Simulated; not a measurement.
# Hf4W7H, a composed functional: a self-consistent calculation at fixed positions

Program: an electronic-structure code (development build), plane waves with its own PAW datasets. The cell is a crystal's, with a point defect. It was generated, and needn't be a real material.

## Input

Lengths are in Å, energies in eV and positions fractional. Keys for the starting density, mixing and convergence are left out.

```yaml
crystal:
  lattice:
    - [-3.762441, 0.03177, 3.735353]
    - [3.752766, -0.003553, 3.725678]
    - [-0.035323, 7.553878, 0.028217]
  atoms:
    - { symbol: Hf, position: [0.998808, 0.025871, 0.980337] }
    - { symbol: Hf, position: [0.485703, 0.499866, 0.457597] }
    - { symbol: Hf, position: [0.90524, 0.567714, 0.26013] }
    - { symbol: Hf, position: [0.547527, 0.980448, 0.790805] }
    - { symbol: W, position: [0.033061, 0.264376, 0.56678] }
    - { symbol: W, position: [0.451849, 0.773006, 0.156099] }
    - { symbol: H, position: [0.242849, 0.514867, 0.906053] }
    - { symbol: W, position: [0.79541, 0.02735, 0.404916] }
    - { symbol: W, position: [0.168525, 0.022718, 0.317778] }
    - { symbol: W, position: [0.791874, 0.48901, 0.840161] }
    - { symbol: W, position: [0.957224, 0.725118, 0.62078] }
    - { symbol: W, position: [0.483325, 0.200104, 0.11806] }
kpoints:
  mp_grid: { grid: [4, 4, 3], shift: [0.5, 0.0, 0.0] }
magnetization:
  spin_polarized: false
scf:
  occupations: { method: gaussian, width: 0.0658 }
  lower_state_search: "off"
hamiltonian:
  pseudopotentials: { kind: paw }
  xc: { exchange: { rpw86: 0.81, b88: 0.19 }, correlation: vwn5 }
basis:
  ecutwfc: 420
```

## Result

- Free energy: -137248.5374 eV per cell, -11437.3781 eV per atom (its zero depends on the PAW datasets)
- Energy extrapolated to zero smearing: -137248.5269 eV per cell
- Valence electrons: 203
- k-points at the start of the run: 24
- Spin: not polarised

Electrons near each atom are the smooth valence density's integral over a sphere (radii in Å: Hf 1.40, W 1.40, H 0.66). The spheres may overlap, only waves up to 11 Å⁻¹ are summed, and the values aren't ionic charges.

| Atom | Electrons |
|---|---|
| Hf 1 | 24.15 |
| Hf 2 | 24.19 |
| Hf 3 | 24.33 |
| Hf 4 | 24.11 |
| W 5 | 13.39 |
| W 6 | 13.09 |
| H 7 | 0.55 |
| W 8 | 13.91 |
| W 9 | 13.91 |
| W 10 | 12.78 |
| W 11 | 13.17 |
| W 12 | 12.99 |

Long-wave Fourier components of the smooth valence density, as its integral over the cell times exp(-iG·r), in electrons:

| h k l | d, Å | Re | Im |
|---|---|---|---|
| 0 0 1 | 7.553 | -7.15 | -16.7 |
| 1 0 0 | 5.301 | 8.87 | 24.6 |
| 0 1 0 | 5.288 | 14.0 | 4.49 |
| 1 0 1 | 4.364 | -6.66 | -6.53 |
| 0 1 -1 | 4.335 | 30.2 | -19.9 |
| 0 1 1 | 4.329 | 38.0 | 17.7 |
| 1 0 -1 | 4.315 | 12.2 | 7.41 |
| 0 0 2 | 3.777 | -3.14 | 18.1 |
| 1 -1 0 | 3.757 | 10.7 | -10.4 |
| 1 1 0 | 3.730 | -2.92 | -10.8 |
| 1 -1 1 | 3.377 | -28.2 | -18.4 |
| 1 1 1 | 3.355 | -11.0 | -17.8 |
| 1 -1 -1 | 3.352 | 2.57 | 5.04 |
| 1 1 -1 | 3.335 | 0.39 | 3.02 |

This state isn't known to be the ground state.
